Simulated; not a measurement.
# Cu2Hg3Ti2, BLYP: a self-consistent calculation at fixed positions

Program: an electronic-structure code (development build), plane waves with its own PAW datasets. The cell is a crystal's, with a point defect. It was generated, and needn't be a real material.

## Input

Lengths are in Å, energies in eV and positions fractional. Keys for the starting density, mixing and convergence are left out.

```yaml
crystal:
  lattice:
    - [-2.981252, -0.148644, 3.065353]
    - [3.040816, -0.024378, 3.124917]
    - [0.124266, 5.84715, -0.173022]
  atoms:
    - { symbol: Cu, position: [0.012476, 0.01694, 0.514898] }
    - { symbol: Cu, position: [0.497387, 0.506532, 0.018818] }
    - { symbol: Hg, position: [0.99688, 0.503638, 0.748234] }
    - { symbol: Hg, position: [0.018128, 0.018307, 0.99927] }
    - { symbol: Hg, position: [0.488452, 0.511322, 0.507458] }
    - { symbol: Ti, position: [0.998497, 0.507056, 0.243418] }
    - { symbol: Ti, position: [0.519027, 0.996398, 0.755339] }
kpoints:
  mp_grid: { grid: [4, 4, 3], shift: [0.5, 0.0, 0.5] }
magnetization:
  spin_polarized: false
scf:
  occupations: { method: fermi_dirac, width: 0.0317 }
  lower_state_search: "off"
hamiltonian:
  pseudopotentials: { kind: paw }
  xc: blyp
basis:
  ecutwfc: 420
```

## Result

- Free energy: -59796.7067 eV per cell, -8542.3867 eV per atom (its zero depends on the PAW datasets)
- Energy extrapolated to zero smearing: -59796.6990 eV per cell
- Valence electrons: 122
- k-points at the start of the run: 24
- Spin: not polarised

Electrons near each atom are the smooth valence density's integral over a sphere (radii in Å: Cu 1.40, Hg 1.40, Ti 1.40). The spheres may overlap, only waves up to 11 Å⁻¹ are summed, and the values aren't ionic charges.

| Atom | Electrons |
|---|---|
| Cu 1 | 18.83 |
| Cu 2 | 18.82 |
| Hg 3 | 19.26 |
| Hg 4 | 19.11 |
| Hg 5 | 19.14 |
| Ti 6 | 11.21 |
| Ti 7 | 11.27 |

Long-wave Fourier components of the smooth valence density, as its integral over the cell times exp(-iG·r), in electrons:

| h k l | d, Å | Re | Im |
|---|---|---|---|
| 0 0 1 | 5.836 | 0.55 | 17.8 |
| 0 1 0 | 4.358 | -15.8 | -0.79 |
| 1 0 0 | 4.266 | 15.5 | -2.98 |
| 1 0 -1 | 3.566 | -1.89 | 0.04 |
| 0 1 -1 | 3.509 | -2.87 | -5.33 |
| 0 1 1 | 3.475 | -2.88 | 4.69 |
| 1 0 1 | 3.334 | -4.44 | 0.93 |
| 1 1 0 | 3.091 | 26.8 | -4.94 |
| 1 -1 0 | 3.009 | 27.0 | 3.20 |
| 0 0 2 | 2.918 | 26.0 | -7.50 |
| 1 1 -1 | 2.800 | -0.25 | 11.1 |
| 1 -1 -1 | 2.722 | 0.54 | 9.89 |
| 1 1 1 | 2.668 | -0.69 | -11.3 |
| 1 -1 1 | 2.629 | -1.12 | -11.8 |

This state isn't known to be the ground state.
